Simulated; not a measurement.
# Ge2Zn6, PBE: a self-consistent calculation at fixed positions

Program: an electronic-structure code (development build), plane waves with its own PAW datasets. The cell is a known structure type with other elements put in, then strained and with its atoms displaced. It was generated, and needn't be a real material.

## Input

Lengths are in Å, energies in eV and positions fractional. Keys for the starting density, mixing and convergence are left out.

```yaml
crystal:
  lattice:
    - [0.008139, 3.790907, 0.000145]
    - [3.787648, 0.008139, 0.010663]
    - [1.875896, 1.899224, -7.8481]
  atoms:
    - { symbol: Ge, position: [0.119221, 0.121009, 0.763724] }
    - { symbol: Ge, position: [0.876079, 0.881408, 0.24092] }
    - { symbol: Zn, position: [0.497381, 0.99117, 0.004317] }
    - { symbol: Zn, position: [0.014033, 0.503234, 0.000165] }
    - { symbol: Zn, position: [0.758209, 0.251939, 0.504695] }
    - { symbol: Zn, position: [0.249714, 0.756237, 0.500658] }
    - { symbol: Zn, position: [0.631864, 0.649407, 0.737921] }
    - { symbol: Zn, position: [0.380707, 0.374562, 0.247655] }
kpoints:
  mp_grid: { grid: [5, 5, 3], shift: [0.0, 0.0, 0.5] }
magnetization:
  spin_polarized: false
scf:
  occupations: { method: fermi_dirac }
  lower_state_search: "off"
hamiltonian:
  pseudopotentials: { kind: paw }
  xc: pbe
basis:
  ecutwfc: 420
```

## Result

- Free energy: -28502.2500 eV per cell, -3562.7812 eV per atom (its zero depends on the PAW datasets)
- Energy extrapolated to zero smearing: -28502.2106 eV per cell
- Valence electrons: 100
- k-points at the start of the run: 38
- Spin: not polarised

Electrons near each atom are the smooth valence density's integral over a sphere (radii in Å: Ge 1.40, Zn 1.40). The spheres may overlap, only waves up to 11 Å⁻¹ are summed, and the values aren't ionic charges.

| Atom | Electrons |
|---|---|
| Ge 1 | 13.16 |
| Ge 2 | 13.16 |
| Zn 3 | 11.61 |
| Zn 4 | 11.60 |
| Zn 5 | 11.50 |
| Zn 6 | 11.50 |
| Zn 7 | 11.57 |
| Zn 8 | 11.54 |

Long-wave Fourier components of the smooth valence density, as its integral over the cell times exp(-iG·r), in electrons:

| h k l | d, Å | Re | Im |
|---|---|---|---|
| 0 0 1 | 7.853 | 1.19 | 0.00 |
| 0 0 2 | 3.927 | -2.58 | -2.28 |
| 0 1 0 | 3.687 | 3.83 | 1.50 |
| 1 0 0 | 3.685 | 2.84 | -0.24 |
| 1 0 1 | 3.685 | 2.33 | -0.78 |
| 0 1 1 | 3.677 | 1.95 | 0.53 |
| 0 1 -1 | 3.077 | 0.40 | -0.82 |
| 1 0 -1 | 3.071 | -0.34 | -2.55 |
| 1 0 2 | 3.070 | 1.52 | 0.33 |
| 0 1 2 | 3.061 | -0.57 | 0.85 |
| 1 1 1 | 2.685 | 2.37 | 0.34 |
| 1 -1 0 | 2.674 | 2.28 | 1.80 |
| 0 0 3 | 2.618 | -2.36 | 0.49 |
| 1 1 0 | 2.544 | -0.26 | -0.34 |

This state isn't known to be the ground state.
